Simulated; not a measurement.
# S2CrCu, HSE06: a self-consistent calculation at fixed positions

Program: an electronic-structure code (development build), plane waves with its own PAW datasets. The cell is strained, with displaced atoms. It was generated, and needn't be a real material.

## Input

Lengths are in Å, energies in eV and positions fractional. Keys for the starting density, mixing and convergence are left out.

```yaml
crystal:
  lattice:
    - [1.596843, 2.961891, -0.150043]
    - [-1.8103, 3.08513, -0.118678]
    - [-1.795645, 0.789995, 6.051844]
  atoms:
    - { symbol: S, position: [0.262487, 0.474551, 0.775889] }
    - { symbol: Cr, position: [0.846753, 0.270647, 0.578485], spin: 3.0 }
    - { symbol: S, position: [0.132059, 0.734638, 0.402035] }
    - { symbol: Cu, position: [0.011404, 0.990536, 0.004226], spin: 1.0 }
kpoints:
  mp_grid: { grid: [6, 6, 3], shift: [0, 0, 0] }
magnetization:
  spin_polarized: true
scf:
  occupations: { method: gaussian, width: 0.0639 }
hamiltonian:
  pseudopotentials: { kind: paw }
  xc: hse06
basis:
  ecutwfc: 420
```

## Result

- Free energy: -11806.1581 eV per cell, -2951.5395 eV per atom (its zero depends on the PAW datasets)
- Energy extrapolated to zero smearing: -11806.1579 eV per cell
- Valence electrons: 45
- k-points at the start of the run: 56
- Spin: collinear
- Total spin moment of the cell: about 2.9 μB

Electrons near each atom are the smooth valence density's integral over a sphere (radii in Å: S 1.32, Cr 1.40, Cu 1.40). The spheres may overlap, only waves up to 11 Å⁻¹ are summed, and the values aren't ionic charges. The spin moments are the program's own, from other spheres that don't overlap.

| Atom | Electrons | Spin moment, μB |
|---|---|---|
| S 1 | 5.80 | -0.05 |
| Cr 2 | 14.09 | 2.54 |
| S 3 | 5.78 | -0.10 |
| Cu 4 | 18.54 | 0.02 |

Long-wave Fourier components of the smooth valence density, as the integral over the cell of the density times exp(-iG·r), in electrons:

| h k l | d, Å | Re | Im |
|---|---|---|---|
| 0 0 1 | 6.061 | 3.47 | 7.39 |
| 0 0 2 | 3.031 | 18.2 | -5.27 |
| 1 1 0 | 3.012 | 23.2 | -1.89 |
| 0 1 1 | 3.002 | 21.8 | 3.47 |
| 0 1 0 | 2.920 | 10.5 | -6.22 |
| 1 0 0 | 2.809 | 20.7 | 2.34 |
| 1 0 -1 | 2.790 | 10.6 | -7.44 |
| 1 1 1 | 2.781 | 8.57 | 5.82 |
| 1 1 -1 | 2.621 | 5.37 | 2.31 |
| 0 1 2 | 2.507 | 5.97 | -3.37 |
| 0 1 -1 | 2.370 | 8.84 | 8.56 |
| 1 0 1 | 2.361 | 5.85 | -4.82 |
| 1 0 -2 | 2.327 | 8.85 | 7.08 |
| 1 1 2 | 2.221 | 10.4 | -8.20 |

This state isn't known to be the ground state. A hybrid can settle in a wrong state on a partly filled d or f shell, so these values are doubtful.
